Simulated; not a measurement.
# Ga4Eu2, PBE: a self-consistent calculation at fixed positions

Program: an electronic-structure code (development build), plane waves with its own PAW datasets. The cell matches entry 1524294 of the Crystallography Open Database, at 0.962 times its volume per atom.

## Input

Lengths are in Å, energies in eV and positions fractional. Keys for the starting density, mixing and convergence are left out.

```yaml
crystal:
  lattice:
    - [4.28972969, 0.0, 0.0]
    - [-4.28972969, 7.43002903, 0.0]
    - [0.0, 0.0, 4.46250362]
  atoms:
    - { symbol: Ga, position: [0.3333, 0.33335, 0.5] }
    - { symbol: Ga, position: [0.3333, 0.83335, 0.5] }
    - { symbol: Ga, position: [0.6666, 0.16665, 0.5] }
    - { symbol: Ga, position: [0.6666, 0.66665, 0.5] }
    - { symbol: Eu, position: [0.0, 0.0, 0.0] }
    - { symbol: Eu, position: [0.0, 0.5, 0.0] }
kpoints:
  mp_grid: { grid: [5, 3, 4], shift: [0.5, 0.5, 0.5] }
magnetization:
  spin_polarized: true
scf:
  occupations: { method: fermi_dirac }
hamiltonian:
  pseudopotentials: { kind: paw }
  xc: pbe
basis:
  ecutwfc: 420
```

## Result

- Free energy: -32668.5777 eV per cell, -5444.7629 eV per atom (its zero depends on the PAW datasets)
- Energy extrapolated to zero smearing: -32668.4534 eV per cell
- Valence electrons: 86
- k-points at the start of the run: 16
- Spin: collinear
- Total spin moment of the cell: about 13.8 μB

Electrons near each atom are the smooth valence density's integral over a sphere (radii in Å: Ga 1.40, Eu 1.40). The spheres may overlap, only waves up to 11 Å⁻¹ are summed, and the values aren't ionic charges. The spin moments are the program's own, from other spheres that don't overlap.

| Atom | Electrons | Spin moment, μB |
|---|---|---|
| Ga 1 | 12.20 | -0.01 |
| Ga 2 | 12.20 | -0.01 |
| Ga 3 | 12.20 | -0.01 |
| Ga 4 | 12.20 | -0.01 |
| Eu 5 | 14.72 | 6.72 |
| Eu 6 | 14.72 | 6.72 |

Long-wave Fourier components of the smooth valence density, as its integral over the cell times exp(-iG·r), in electrons:

| h k l | d, Å | Re | Im |
|---|---|---|---|
| 0 0 1 | 4.463 | -17.9 | 0.00 |
| 1 0 0 | 3.715 | 2.49 | -0.01 |
| 1 -2 0 | 3.715 | 2.50 | -0.01 |
| 0 2 0 | 3.715 | 2.49 | 0.00 |
| 1 0 1 | 2.855 | 36.2 | 0.01 |
| 1 0 -1 | 2.855 | 36.2 | 0.01 |
| 1 -2 1 | 2.855 | 36.2 | 0.01 |
| 1 -2 -1 | 2.855 | 36.2 | 0.01 |
| 0 2 1 | 2.855 | 36.2 | 0.00 |
| 0 2 -1 | 2.855 | 36.2 | 0.00 |
| 0 0 2 | 2.231 | 44.0 | 0.00 |
| 2 -2 0 | 2.145 | 42.3 | 0.02 |
| 1 2 0 | 2.145 | 42.4 | 0.01 |
| 1 -4 0 | 2.145 | 42.3 | 0.01 |

This state isn't known to be the ground state.
